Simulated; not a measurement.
# OsYBa2O6, r2SCAN +U with spin-orbit coupling: a self-consistent calculation at fixed positions

Program: an electronic-structure code (development build), plane waves with its own PAW datasets. The cell is a known structure type with other elements put in, at an estimated volume. It was generated, and needn't be a real material.

## Input

Lengths are in Å, energies in eV and positions fractional. Keys for the starting density, mixing and convergence are left out.

```yaml
crystal:
  lattice:
    - [0.0, 4.21934506, 4.21934506]
    - [4.21934506, 0.0, 4.21934506]
    - [4.21934506, 4.21934506, 0.0]
  atoms:
    - { symbol: Os, position: [0.0, 0.0, 0.0] }
    - { symbol: "Y", position: [0.5, 0.5, 0.5] }
    - { symbol: Ba, position: [0.25, 0.25, 0.25] }
    - { symbol: Ba, position: [0.75, 0.75, 0.75] }
    - { symbol: O, position: [0.764259022, 0.235740978, 0.235740978] }
    - { symbol: O, position: [0.235740978, 0.764259022, 0.764259022] }
    - { symbol: O, position: [0.235740978, 0.764259022, 0.235740978] }
    - { symbol: O, position: [0.764259022, 0.235740978, 0.764259022] }
    - { symbol: O, position: [0.235740978, 0.235740978, 0.764259022] }
    - { symbol: O, position: [0.764259022, 0.764259022, 0.235740978] }
kpoints:
  mp_grid: { grid: [4, 4, 4], shift: [0.0, 0.0, 0.0] }
magnetization:
  noncollinear: true
  spin_orbit: true
scf:
  occupations: { method: fermi_dirac }
hamiltonian:
  pseudopotentials: { kind: paw_fr }
  xc: r2scan
  hubbard:
    projectors: all-electron-ortho-atomic
    sites: [{ species: Os, l: d, u_eff: 2.54 }]
basis:
  ecutwfc: 500
```

## Result

- Free energy: -30550.4910 eV per cell, -3055.0491 eV per atom (its zero depends on the PAW datasets)
- Energy extrapolated to zero smearing: -30550.4192 eV per cell
- Valence electrons: 83
- k-points at the start of the run: 8
- Spin: spinor wavefunctions, with every site's spin moment under 0.01 μB

Electrons near each atom are the smooth valence density's integral over a sphere (radii in Å: Os 1.40, Y 1.40, Ba 1.40, O 0.95). The spheres may overlap, only waves up to 11 Å⁻¹ are summed, and the values aren't ionic charges.

| Atom | Electrons |
|---|---|
| Os 1 | 15.29 |
| Y 2 | 9.14 |
| Ba 3 | 7.34 |
| Ba 4 | 7.34 |
| O 5 | 5.72 |
| O 6 | 5.72 |
| O 7 | 5.72 |
| O 8 | 5.72 |
| O 9 | 5.72 |
| O 10 | 5.72 |

Eigenvalues of the Hubbard occupation matrices (spin and orbital together):

- Os 1 5d: 0.36 0.36 0.42 0.42 0.42 0.42 0.86 0.86 0.86 0.86

Long-wave Fourier components of the smooth valence density, as its integral over the cell times exp(-iG·r), in electrons:

| h k l | d, Å | Re | Im |
|---|---|---|---|
| 0 0 1 | 4.872 | 7.46 | 0.00 |
| 0 1 0 | 4.872 | 7.46 | 0.00 |
| 1 0 0 | 4.872 | 7.46 | 0.00 |
| 1 1 1 | 4.872 | 7.46 | 0.00 |
| 0 1 1 | 4.219 | 18.4 | 0.00 |
| 1 0 1 | 4.219 | 18.4 | 0.00 |
| 1 1 0 | 4.219 | 18.4 | 0.00 |
| 0 1 -1 | 2.983 | 12.0 | 0.00 |
| 1 0 -1 | 2.983 | 12.0 | 0.00 |
| 1 1 2 | 2.983 | 12.0 | 0.00 |
| 1 2 1 | 2.983 | 12.0 | 0.00 |
| 1 -1 0 | 2.983 | 12.0 | 0.00 |
| 2 1 1 | 2.983 | 12.0 | 0.00 |
| 0 1 2 | 2.544 | 2.39 | 0.00 |

A later search on this cell and these settings reached a state 87 meV per atom lower, so the state above isn't the ground state.
